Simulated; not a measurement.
# WGe, r2SCAN: a self-consistent calculation at fixed positions

Program: an electronic-structure code (development build), plane waves with its own PAW datasets. The cell is a crystal's, with a point defect. It was generated, and needn't be a real material.

## Input

Lengths are in Å, energies in eV and positions fractional. Keys for the starting density, mixing and convergence are left out.

```yaml
crystal:
  lattice:
    - [0.007989, 3.397426, 0.096997]
    - [3.384765, 0.007989, 0.034221]
    - [1.650405, 1.572404, -4.490537]
  atoms:
    - { symbol: W, position: [0.960526, 0.997894, 0.009836] }
    - { symbol: Ge, position: [0.307826, 0.309041, 0.296024] }
kpoints:
  mp_grid: { grid: [6, 6, 4], shift: [0.5, 0.0, 0.5] }
magnetization:
  spin_polarized: false
scf:
  occupations: { method: methfessel_paxton, width: 0.0277 }
  lower_state_search: "off"
hamiltonian:
  pseudopotentials: { kind: paw }
  xc: r2scan
basis:
  ecutwfc: 500
```

## Result

- Free energy: -14696.3103 eV per cell, -7348.1551 eV per atom (its zero depends on the PAW datasets)
- Energy extrapolated to zero smearing: -14696.3103 eV per cell
- Valence electrons: 28
- k-points at the start of the run: 72
- Spin: not polarised

Electrons near each atom are the smooth valence density's integral over a sphere (radii in Å: W 1.40, Ge 1.40). The spheres may overlap, only waves up to 11 Å⁻¹ are summed, and the values aren't ionic charges.

| Atom | Electrons |
|---|---|
| W 1 | 12.04 |
| Ge 2 | 12.91 |

Long-wave Fourier components of the smooth valence density, as its integral over the cell times exp(-iG·r), in electrons:

| h k l | d, Å | Re | Im |
|---|---|---|---|
| 0 0 1 | 4.550 | 6.94 | -11.8 |
| 1 0 0 | 3.240 | 4.03 | -7.50 |
| 0 1 0 | 3.193 | 4.13 | -9.23 |
| 0 1 1 | 3.151 | -0.25 | 5.61 |
| 1 0 1 | 3.122 | -0.41 | 7.30 |
| 1 1 1 | 2.401 | 12.4 | 5.37 |
| 1 -1 0 | 2.392 | 13.5 | 1.32 |
| 1 0 -1 | 2.328 | 13.1 | 1.01 |
| 0 1 -1 | 2.282 | 13.1 | -0.23 |
| 0 0 2 | 2.275 | -1.73 | 3.45 |
| 0 1 2 | 2.237 | 11.2 | 4.09 |
| 1 0 2 | 2.200 | 11.0 | 5.20 |
| 1 1 0 | 2.173 | -1.33 | 6.31 |
| 1 -1 -1 | 2.140 | 2.01 | 8.54 |

This state isn't known to be the ground state.
